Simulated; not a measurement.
# Rh3In3Tm2, PBE: a self-consistent calculation at fixed positions

Program: an electronic-structure code (development build), plane waves with its own PAW datasets. The cell is a crystal's, with a point defect. It was generated, and needn't be a real material.

## Input

Lengths are in Å, energies in eV and positions fractional. Keys for the starting density, mixing and convergence are left out.

```yaml
crystal:
  lattice:
    - [4.115437, 6.74484, -0.04449]
    - [-3.448169, 6.359592, 0.112117]
    - [-0.079747, 0.019882, 3.723237]
  atoms:
    - { symbol: Rh, position: [0.001582, 0.996035, 0.494763] }
    - { symbol: In, position: [0.735283, 0.26186, 0.00022] }
    - { symbol: In, position: [0.258346, 0.001853, 0.010879] }
    - { symbol: In, position: [0.004104, 0.738496, 0.989347] }
    - { symbol: Tm, position: [0.402455, 0.598877, 0.49364] }
    - { symbol: Tm, position: [0.605704, 0.992173, 0.505032] }
    - { symbol: Rh, position: [0.330672, 0.334639, 0.994614] }
    - { symbol: Rh, position: [0.662978, 0.678521, 0.008199] }
kpoints:
  mp_grid: { grid: [3, 3, 5], shift: [0.0, 0.5, 0.5] }
magnetization:
  spin_polarized: false
scf:
  occupations: { method: fermi_dirac }
  lower_state_search: "off"
hamiltonian:
  pseudopotentials: { kind: paw }
  xc: pbe
basis:
  ecutwfc: 420
```

## Result

- Free energy: -61827.1155 eV per cell, -7728.3894 eV per atom (its zero depends on the PAW datasets)
- Energy extrapolated to zero smearing: -61826.6865 eV per cell
- Valence electrons: 136
- k-points at the start of the run: 23
- Spin: not polarised

Electrons near each atom are the smooth valence density's integral over a sphere (radii in Å: Rh 1.40, In 1.40, Tm 1.40). The spheres may overlap, only waves up to 11 Å⁻¹ are summed, and the values aren't ionic charges.

| Atom | Electrons |
|---|---|
| Rh 1 | 16.37 |
| In 2 | 11.58 |
| In 3 | 11.56 |
| In 4 | 11.58 |
| Tm 5 | 20.95 |
| Tm 6 | 20.97 |
| Rh 7 | 16.15 |
| Rh 8 | 16.17 |

Long-wave Fourier components of the smooth valence density, as its integral over the cell times exp(-iG·r), in electrons:

| h k l | d, Å | Re | Im |
|---|---|---|---|
| 1 0 0 | 6.830 | -23.9 | 0.07 |
| 1 1 0 | 6.526 | 13.1 | 12.6 |
| 0 1 0 | 6.252 | 14.2 | 13.8 |
| 2 1 0 | 3.945 | 18.8 | -8.00 |
| 1 -1 0 | 3.764 | 20.1 | 10.0 |
| 0 0 1 | 3.720 | 3.93 | -0.81 |
| 1 2 0 | 3.611 | -1.59 | 0.08 |
| 2 0 0 | 3.415 | 1.91 | -2.32 |
| 1 0 -1 | 3.312 | 10.6 | -1.47 |
| 2 2 0 | 3.263 | 15.2 | -14.3 |
| 0 1 1 | 3.258 | -17.7 | -10.2 |
| 1 1 1 | 3.252 | -21.5 | -10.4 |
| 1 0 1 | 3.224 | 9.76 | -0.58 |
| 1 1 -1 | 3.213 | -16.9 | -7.70 |

This state isn't known to be the ground state.
